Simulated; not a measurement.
# Sr2Co2I4, PBE with spin-orbit coupling: a self-consistent calculation at fixed positions

Program: an electronic-structure code (development build), plane waves with its own PAW datasets. The cell is a known structure type with other elements put in, at an estimated volume. It was generated, and needn't be a real material.

## Input

Lengths are in Å, energies in eV and positions fractional. Keys for the starting density, mixing and convergence are left out.

```yaml
crystal:
  lattice:
    - [5.179377, 0.0, 0.0]
    - [0.0, 10.128685, 0.0]
    - [0.039259, 0.0, 5.183355]
  atoms:
    - { symbol: Sr, position: [0.75, 0.1976, 0.25] }
    - { symbol: Sr, position: [0.25, 0.8024, 0.75] }
    - { symbol: Co, position: [0.75, 0.5938, 0.25] }
    - { symbol: Co, position: [0.25, 0.4062, 0.75] }
    - { symbol: I, position: [0.75, 0.849, 0.25] }
    - { symbol: I, position: [0.25, 0.151, 0.75] }
    - { symbol: I, position: [0.25, 0.5, 0.25] }
    - { symbol: I, position: [0.75, 0.5, 0.75] }
kpoints:
  mp_grid: { grid: [4, 2, 4], shift: [0.5, 0.0, 0.5] }
magnetization:
  noncollinear: true
  spin_orbit: true
scf:
  occupations: { method: fermi_dirac }
hamiltonian:
  pseudopotentials: { kind: paw_fr }
  xc: pbe
basis:
  ecutwfc: 420
```

## Result

- Free energy: -47408.5024 eV per cell, -5926.0628 eV per atom (its zero depends on the PAW datasets)
- Energy extrapolated to zero smearing: -47408.3762 eV per cell
- Valence electrons: 122
- k-points at the start of the run: 16
- Spin: spinor wavefunctions, with every site's spin moment under 0.01 μB

Electrons near each atom are the smooth valence density's integral over a sphere (radii in Å: Sr 1.40, Co 1.39, I 1.40). The spheres may overlap, only waves up to 11 Å⁻¹ are summed, and the values aren't ionic charges.

| Atom | Electrons |
|---|---|
| Sr 1 | 7.91 |
| Sr 2 | 7.91 |
| Co 3 | 16.43 |
| Co 4 | 16.43 |
| I 5 | 15.13 |
| I 6 | 15.13 |
| I 7 | 15.08 |
| I 8 | 15.08 |

Long-wave Fourier components of the smooth valence density, as its integral over the cell times exp(-iG·r), in electrons:

| h k l | d, Å | Re | Im |
|---|---|---|---|
| 0 1 0 | 10.129 | -35.2 | 0.00 |
| 0 2 0 | 5.064 | 19.4 | 0.00 |
| 0 1 1 | 4.614 | 25.7 | 0.00 |
| 0 1 -1 | 4.614 | -25.7 | 0.00 |
| 1 1 0 | 4.611 | -25.7 | 0.00 |
| 1 -1 0 | 4.611 | 25.7 | 0.00 |
| 1 0 1 | 3.678 | 39.0 | 0.00 |
| 1 0 -1 | 3.650 | -38.8 | 0.00 |
| 0 2 1 | 3.622 | -10.0 | 0.00 |
| 0 2 -1 | 3.622 | 10.0 | 0.00 |
| 1 2 0 | 3.621 | 10.0 | 0.00 |
| 1 -2 0 | 3.621 | -10.0 | 0.00 |
| 1 1 1 | 3.457 | 16.7 | 0.00 |
| 1 -1 1 | 3.457 | 16.7 | 0.00 |

A later search on this cell and these settings reached a state 49 meV per atom lower, so the state above isn't the ground state.
